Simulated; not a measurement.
# TlBiS2, a composed functional: a self-consistent calculation at fixed positions

Program: an electronic-structure code (development build), plane waves with its own PAW datasets. The cell is a known structure type with other elements put in, at an estimated volume, with no exact symmetry. It was generated, and needn't be a real material.

## Input

Lengths are in Å, energies in eV and positions fractional. Keys for the starting density, mixing and convergence are left out.

```yaml
crystal:
  lattice:
    - [2.07480891, 3.43684495, -0.04453636]
    - [-1.96583606, 3.37392876, -0.07446613]
    - [0.01684451, -2.39231135, 7.04235616]
  atoms:
    - { symbol: Tl, position: [0.491855, 0.50067, 0.493068] }
    - { symbol: Bi, position: [0.017082, 0.012961, 0.009709] }
    - { symbol: S, position: [0.261557, 0.271236, 0.777671] }
    - { symbol: S, position: [0.724512, 0.752794, 0.197887] }
kpoints:
  mp_grid: { grid: [5, 5, 3], shift: [0.5, 0.0, 0.0] }
magnetization:
  spin_polarized: false
scf:
  occupations: { method: fermi_dirac }
  lower_state_search: "off"
hamiltonian:
  pseudopotentials: { kind: paw }
  xc: { exchange: rpw86, correlation: lyp }
basis:
  ecutwfc: 420
```

## Result

- Free energy: -25813.8566 eV per cell, -6453.4641 eV per atom (its zero depends on the PAW datasets)
- Energy extrapolated to zero smearing: -25813.8562 eV per cell
- Valence electrons: 40
- k-points at the start of the run: 38
- Spin: not polarised

Electrons near each atom are the smooth valence density's integral over a sphere (radii in Å: Tl 1.40, Bi 1.40, S 1.32). The spheres may overlap, only waves up to 11 Å⁻¹ are summed, and the values aren't ionic charges.

| Atom | Electrons |
|---|---|
| Tl 1 | 11.23 |
| Bi 2 | 12.77 |
| S 3 | 5.35 |
| S 4 | 5.46 |

Long-wave Fourier components of the smooth valence density, as its integral over the cell times exp(-iG·r), in electrons:

| h k l | d, Å | Re | Im |
|---|---|---|---|
| 0 0 1 | 6.999 | 4.18 | -1.04 |
| 0 0 2 | 3.499 | 11.1 | -1.27 |
| 1 0 0 | 3.472 | 0.23 | -1.38 |
| 1 1 -1 | 3.378 | 0.46 | -1.09 |
| 0 1 0 | 3.364 | 0.62 | -0.64 |
| 1 0 -1 | 3.344 | 10.1 | -0.14 |
| 0 1 -1 | 3.287 | 10.1 | 0.38 |
| 1 1 0 | 3.204 | 9.74 | -1.03 |
| 1 0 1 | 2.919 | 19.0 | -0.02 |
| 1 1 -2 | 2.902 | 19.0 | -1.69 |
| 0 1 1 | 2.829 | 18.4 | -0.77 |
| 1 0 -2 | 2.705 | -0.81 | 0.51 |
| 0 1 -2 | 2.696 | -0.97 | 1.28 |
| 1 1 1 | 2.599 | -1.03 | -2.25 |

This state isn't known to be the ground state.
